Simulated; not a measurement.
# P2Tl2O7, revPBE: a self-consistent calculation at fixed positions

Program: an electronic-structure code (development build), plane waves with its own PAW datasets. The cell is a crystal's, with a point defect. It was generated, and needn't be a real material.

## Input

Lengths are in Å, energies in eV and positions fractional. Keys for the starting density, mixing and convergence are left out.

```yaml
crystal:
  lattice:
    - [2.746555, 4.259004, 0.056868]
    - [2.807214, -4.29986, 0.019218]
    - [-0.099723, -0.033236, -6.993576]
  atoms:
    - { symbol: P, position: [0.359366, 0.619291, 0.751556] }
    - { symbol: P, position: [0.660371, 0.399692, 0.250822] }
    - { symbol: Tl, position: [0.998339, 0.986646, 0.004444] }
    - { symbol: Tl, position: [0.991716, 0.991421, 0.49859] }
    - { symbol: O, position: [0.718672, 0.747452, 0.750535] }
    - { symbol: O, position: [0.766477, 0.735366, 0.265246] }
    - { symbol: O, position: [0.253701, 0.28756, 0.75587] }
    - { symbol: O, position: [0.2503, 0.749436, 0.931908] }
    - { symbol: O, position: [0.749586, 0.232197, 0.413092] }
    - { symbol: O, position: [0.747657, 0.248942, 0.084618] }
    - { symbol: O, position: [0.240315, 0.763594, 0.576156] }
kpoints:
  mp_grid: { grid: [4, 4, 3], shift: [0.5, 0.5, 0.5] }
magnetization:
  spin_polarized: false
scf:
  occupations: { method: fermi_dirac }
  lower_state_search: "off"
hamiltonian:
  pseudopotentials: { kind: paw }
  xc: revpbe
basis:
  ecutwfc: 420
```

## Result

- Free energy: -28401.9167 eV per cell, -2581.9924 eV per atom (its zero depends on the PAW datasets)
- Energy extrapolated to zero smearing: -28401.8957 eV per cell
- Valence electrons: 78
- k-points at the start of the run: 24
- Spin: not polarised

Electrons near each atom are the smooth valence density's integral over a sphere (radii in Å: P 1.39, Tl 1.40, O 0.95). The spheres may overlap, only waves up to 11 Å⁻¹ are summed, and the values aren't ionic charges.

| Atom | Electrons |
|---|---|
| P 1 | 7.99 |
| P 2 | 7.66 |
| Tl 3 | 11.20 |
| Tl 4 | 11.33 |
| O 5 | 5.76 |
| O 6 | 5.85 |
| O 7 | 5.82 |
| O 8 | 5.78 |
| O 9 | 5.80 |
| O 10 | 5.80 |
| O 11 | 5.77 |

Long-wave Fourier components of the smooth valence density, as its integral over the cell times exp(-iG·r), in electrons:

| h k l | d, Å | Re | Im |
|---|---|---|---|
| 0 0 1 | 6.991 | -0.10 | 4.48 |
| 0 1 0 | 4.689 | 13.8 | 6.96 |
| 1 0 0 | 4.627 | 15.0 | 5.98 |
| 1 -1 0 | 4.279 | 11.9 | 0.05 |
| 0 1 -1 | 3.928 | 7.03 | 0.75 |
| 1 0 -1 | 3.910 | -19.0 | 0.77 |
| 0 1 1 | 3.861 | -8.69 | -1.38 |
| 1 0 1 | 3.809 | 18.0 | -3.00 |
| 1 -1 -1 | 3.665 | 6.09 | -5.50 |
| 1 -1 1 | 3.634 | -6.97 | 5.01 |
| 0 0 2 | 3.496 | 7.80 | 0.80 |
| 1 0 -2 | 2.828 | 16.0 | -4.72 |
| 0 1 -2 | 2.828 | 17.1 | -1.86 |
| 0 1 2 | 2.778 | 16.2 | -2.55 |

This state isn't known to be the ground state.
